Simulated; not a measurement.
# Cl3RbCa, r2SCAN: a self-consistent calculation at fixed positions

Program: an electronic-structure code (development build), plane waves with its own PAW datasets. The cell is a known structure type with other elements put in, then strained and with its atoms displaced. It was generated, and needn't be a real material.

## Input

Lengths are in Å, energies in eV and positions fractional. Keys for the starting density, mixing and convergence are left out.

```yaml
crystal:
  lattice:
    - [5.177203, -0.068626, -0.025302]
    - [-0.068626, 5.127673, 0.032188]
    - [-0.025302, 0.032188, 5.261814]
  atoms:
    - { symbol: Cl, position: [0.030859, 0.456459, 0.490586] }
    - { symbol: Cl, position: [0.487867, 0.041525, 0.49952] }
    - { symbol: Cl, position: [0.496459, 0.48976, 0.975199] }
    - { symbol: Rb, position: [0.010121, 0.037015, 0.01185] }
    - { symbol: Ca, position: [0.513189, 0.498151, 0.509903] }
kpoints:
  mp_grid: { grid: [4, 4, 4], shift: [0.0, 0.0, 0.5] }
magnetization:
  spin_polarized: false
scf:
  occupations: { method: fermi_dirac }
  lower_state_search: "off"
hamiltonian:
  pseudopotentials: { kind: paw }
  xc: r2scan
basis:
  ecutwfc: 500
```

## Result

- Free energy: -8362.3087 eV per cell, -1672.4617 eV per atom (its zero depends on the PAW datasets)
- Energy extrapolated to zero smearing: -8362.3087 eV per cell
- Valence electrons: 40
- k-points at the start of the run: 32
- Spin: not polarised

Electrons near each atom are the smooth valence density's integral over a sphere (radii in Å: Cl 1.28, Rb 1.40, Ca 1.40). The spheres may overlap, only waves up to 11 Å⁻¹ are summed, and the values aren't ionic charges.

| Atom | Electrons |
|---|---|
| Cl 1 | 6.31 |
| Cl 2 | 6.33 |
| Cl 3 | 6.30 |
| Rb 4 | 7.44 |
| Ca 5 | 8.72 |

Long-wave Fourier components of the smooth valence density, as its integral over the cell times exp(-iG·r), in electrons:

| h k l | d, Å | Re | Im |
|---|---|---|---|
| 0 0 1 | 5.261 | -6.97 | 0.54 |
| 1 0 0 | 5.176 | -6.94 | -1.45 |
| 0 1 0 | 5.126 | -6.99 | -5.00 |
| 1 0 -1 | 3.707 | 7.36 | 2.04 |
| 0 1 1 | 3.694 | 6.93 | -0.26 |
| 1 -1 0 | 3.691 | 7.79 | 0.61 |
| 1 0 1 | 3.672 | 7.13 | -1.51 |
| 0 1 -1 | 3.649 | 7.12 | 2.25 |
| 1 1 0 | 3.595 | 6.90 | -1.07 |
| 1 -1 -1 | 3.044 | 8.58 | -0.15 |
| 1 -1 1 | 3.000 | 8.75 | 1.49 |
| 1 1 1 | 2.971 | 8.62 | -0.07 |
| 1 1 -1 | 2.965 | 8.84 | -1.74 |
| 0 0 2 | 2.631 | 16.8 | 0.13 |

This state isn't known to be the ground state.
